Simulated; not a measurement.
# O4Br2Cd2C2, PBE: a self-consistent calculation at fixed positions

Program: an electronic-structure code (development build), plane waves with its own PAW datasets. The cell is a known structure type with other elements put in, then strained and with its atoms displaced. It was generated, and needn't be a real material.

## Input

Lengths are in Å, energies in eV and positions fractional. Keys for the starting density, mixing and convergence are left out.

```yaml
crystal:
  lattice:
    - [6.85293, 0.014385, -0.036306]
    - [0.007848, 3.758621, -0.053457]
    - [-1.122178, -0.078964, 5.412679]
  atoms:
    - { symbol: O, position: [0.864467, 0.234721, 0.534038] }
    - { symbol: O, position: [0.158119, 0.774679, 0.514161] }
    - { symbol: O, position: [0.399605, 0.245403, 0.56839] }
    - { symbol: O, position: [0.613857, 0.770264, 0.487492] }
    - { symbol: Br, position: [0.854637, 0.723257, 0.034898] }
    - { symbol: Br, position: [0.1864, 0.270749, 0.982427] }
    - { symbol: Cd, position: [0.917356, 0.777489, 0.652533] }
    - { symbol: Cd, position: [0.124842, 0.213968, 0.351252] }
    - { symbol: C, position: [0.581587, 0.244316, 0.31109] }
    - { symbol: C, position: [0.432659, 0.729637, 0.678044] }
kpoints:
  mp_grid: { grid: [3, 5, 4], shift: [0.0, 0.0, 0.0] }
magnetization:
  spin_polarized: false
scf:
  occupations: { method: fermi_dirac }
  lower_state_search: "off"
hamiltonian:
  pseudopotentials: { kind: paw }
  xc: pbe
basis:
  ecutwfc: 420
```

## Result

- Free energy: -24824.9902 eV per cell, -2482.4990 eV per atom (its zero depends on the PAW datasets)
- Energy extrapolated to zero smearing: -24824.8713 eV per cell
- Valence electrons: 86
- k-points at the start of the run: 31
- Spin: not polarised

Electrons near each atom are the smooth valence density's integral over a sphere (radii in Å: O 0.95, Br 1.40, Cd 1.40, C 1.06). The spheres may overlap, only waves up to 11 Å⁻¹ are summed, and the values aren't ionic charges.

| Atom | Electrons |
|---|---|
| O 1 | 5.67 |
| O 2 | 5.73 |
| O 3 | 5.48 |
| O 4 | 5.46 |
| Br 5 | 6.27 |
| Br 6 | 6.36 |
| Cd 7 | 19.74 |
| Cd 8 | 19.62 |
| C 9 | 2.88 |
| C 10 | 3.08 |

Long-wave Fourier components of the smooth valence density, as its integral over the cell times exp(-iG·r), in electrons:

| h k l | d, Å | Re | Im |
|---|---|---|---|
| 1 0 0 | 6.703 | 26.2 | -4.40 |
| 0 0 1 | 5.405 | -33.5 | 3.10 |
| 1 0 -1 | 4.714 | 4.40 | 0.06 |
| 1 0 1 | 3.835 | -17.7 | 2.67 |
| 0 1 0 | 3.757 | 6.61 | 0.02 |
| 2 0 0 | 3.351 | 6.42 | -1.21 |
| 1 -1 0 | 3.280 | 22.8 | -3.57 |
| 1 1 0 | 3.275 | -14.3 | 1.77 |
| 2 0 -1 | 3.158 | 18.6 | -3.77 |
| 0 1 -1 | 3.127 | 16.4 | 0.24 |
| 0 1 1 | 3.045 | -27.4 | -0.96 |
| 1 1 -1 | 2.973 | 16.2 | -1.99 |
| 1 -1 -1 | 2.905 | -16.6 | 2.35 |
| 1 -1 1 | 2.713 | 5.73 | -1.47 |

This state isn't known to be the ground state.
